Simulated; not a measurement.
# W4C4, Hartree-Fock: a self-consistent calculation at fixed positions

Program: an electronic-structure code (development build), plane waves with its own PAW datasets. The cell is strained, with displaced atoms. It was generated, and needn't be a real material.

## Input

Lengths are in Å, energies in eV and positions fractional. Keys for the starting density, mixing and convergence are left out.

```yaml
crystal:
  lattice:
    - [4.574201, 2.389423, -2.854634]
    - [-1.581496, 2.391163, 2.76907]
    - [1.476182, -2.426935, 2.746893]
  atoms:
    - { symbol: W, position: [0.998648, 0.990467, 0.013435] }
    - { symbol: W, position: [0.00218, 0.520949, 0.470579] }
    - { symbol: W, position: [0.494041, 0.508706, 0.995754] }
    - { symbol: W, position: [0.507564, 0.007076, 0.518033] }
    - { symbol: C, position: [0.341967, 0.44439, 0.404161] }
    - { symbol: C, position: [0.349104, 0.932158, 0.910637] }
    - { symbol: C, position: [0.825835, 0.928916, 0.423133] }
    - { symbol: C, position: [0.825942, 0.411184, 0.893209] }
kpoints:
  mp_grid: { grid: [2, 3, 3], shift: [0, 0, 0] }
magnetization:
  spin_polarized: false
scf:
  occupations: { method: cold, width: 0.0642 }
hamiltonian:
  pseudopotentials: { kind: paw }
  xc: hf
basis:
  ecutwfc: 420
```

## Result

The hybrid ran on the mesh above. Its free energy and density were then corrected to a 4×5×5 mesh, by adding the change that a PBE run showed between the two meshes.

- Free energy: -42004.9176 eV per cell, -5250.6147 eV per atom (its zero depends on the PAW datasets)
- Valence electrons: 72
- k-points at the start of the run: 10
- Spin: not polarised

Electrons near each atom are the smooth valence density's integral over a sphere (radii in Å: W 1.40, C 1.06). The spheres may overlap, only waves up to 11 Å⁻¹ are summed, and the values aren't ionic charges.

| Atom | Electrons |
|---|---|
| W 1 | 12.98 |
| W 2 | 13.01 |
| W 3 | 13.13 |
| W 4 | 13.28 |
| C 5 | 4.34 |
| C 6 | 4.31 |
| C 7 | 4.27 |
| C 8 | 4.32 |

Long-wave Fourier components of the smooth valence density, as its integral over the cell times exp(-iG·r), in electrons:

| h k l | d, Å | Re | Im |
|---|---|---|---|
| 1 0 0 | 5.086 | -0.70 | 0.49 |
| 1 -1 0 | 3.809 | -0.38 | -0.10 |
| 0 0 1 | 3.717 | -0.06 | -0.79 |
| 1 0 -1 | 3.644 | 0.35 | 2.61 |
| 0 1 0 | 3.596 | 0.11 | 1.70 |
| 0 1 -1 | 2.844 | -0.48 | -1.63 |
| 1 -1 -1 | 2.756 | 17.3 | 0.88 |
| 2 -1 0 | 2.693 | 0.17 | -2.15 |
| 1 0 1 | 2.611 | -0.59 | -2.92 |
| 1 -1 1 | 2.574 | 20.2 | -6.31 |
| 2 0 0 | 2.543 | 19.6 | 6.62 |
| 2 0 -1 | 2.535 | 0.56 | 2.00 |
| 1 1 0 | 2.476 | 0.33 | 1.61 |
| 2 -1 -1 | 2.463 | 0.49 | -1.38 |

This state isn't known to be the ground state.
